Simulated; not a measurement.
# NaScTe2, BLYP: a self-consistent calculation at fixed positions

Program: an electronic-structure code (development build), plane waves with its own PAW datasets. The cell is disordered. It was generated, and needn't be a real material.

## Input

Lengths are in Å, energies in eV and positions fractional. Keys for the starting density, mixing and convergence are left out.

```yaml
crystal:
  lattice:
    - [5.811078, -0.73246, -0.532517]
    - [0.175046, 4.310846, 0.311378]
    - [0.092918, -0.529282, 4.890249]
  atoms:
    - { symbol: Na, position: [0.298519, 0.782241, 0.568318] }
    - { symbol: Sc, position: [0.826817, 0.164787, 0.61785] }
    - { symbol: Te, position: [0.23506, 0.262393, 0.081644] }
    - { symbol: Te, position: [0.634766, 0.744893, 0.090691] }
kpoints:
  mp_grid: { grid: [3, 4, 4], shift: [0.0, 0.0, 0.0] }
magnetization:
  spin_polarized: false
scf:
  occupations: { method: gaussian, width: 0.2617 }
  lower_state_search: "off"
hamiltonian:
  pseudopotentials: { kind: paw }
  xc: blyp
basis:
  ecutwfc: 420
```

## Result

- Free energy: -17626.7996 eV per cell, -4406.6999 eV per atom (its zero depends on the PAW datasets)
- Energy extrapolated to zero smearing: -17626.7318 eV per cell
- Valence electrons: 52
- k-points at the start of the run: 26
- Spin: not polarised

Electrons near each atom are the smooth valence density's integral over a sphere (radii in Å: Na 1.40, Sc 1.40, Te 1.40). The spheres may overlap, only waves up to 11 Å⁻¹ are summed, and the values aren't ionic charges.

| Atom | Electrons |
|---|---|
| Na 1 | 8.28 |
| Sc 2 | 9.28 |
| Te 3 | 14.11 |
| Te 4 | 14.10 |

Long-wave Fourier components of the smooth valence density, as its integral over the cell times exp(-iG·r), in electrons:

| h k l | d, Å | Re | Im |
|---|---|---|---|
| 1 0 0 | 5.846 | -5.85 | -3.00 |
| 0 0 1 | 4.907 | 8.83 | -4.33 |
| 0 1 0 | 4.304 | 4.30 | 0.55 |
| 1 0 -1 | 3.878 | -3.42 | -6.28 |
| 1 0 1 | 3.650 | -8.12 | 3.68 |
| 1 -1 0 | 3.631 | 8.30 | 15.8 |
| 1 1 0 | 3.322 | -5.00 | -10.2 |
| 0 1 -1 | 3.303 | -6.40 | -5.67 |
| 0 1 1 | 3.173 | -3.13 | 1.19 |
| 1 -1 -1 | 2.925 | 22.0 | 14.8 |
| 2 0 0 | 2.923 | -19.1 | -2.02 |
| 1 -1 1 | 2.913 | 22.0 | -11.3 |
| 1 1 -1 | 2.839 | -20.6 | -17.0 |
| 1 1 1 | 2.670 | -23.7 | 11.2 |

This state isn't known to be the ground state.
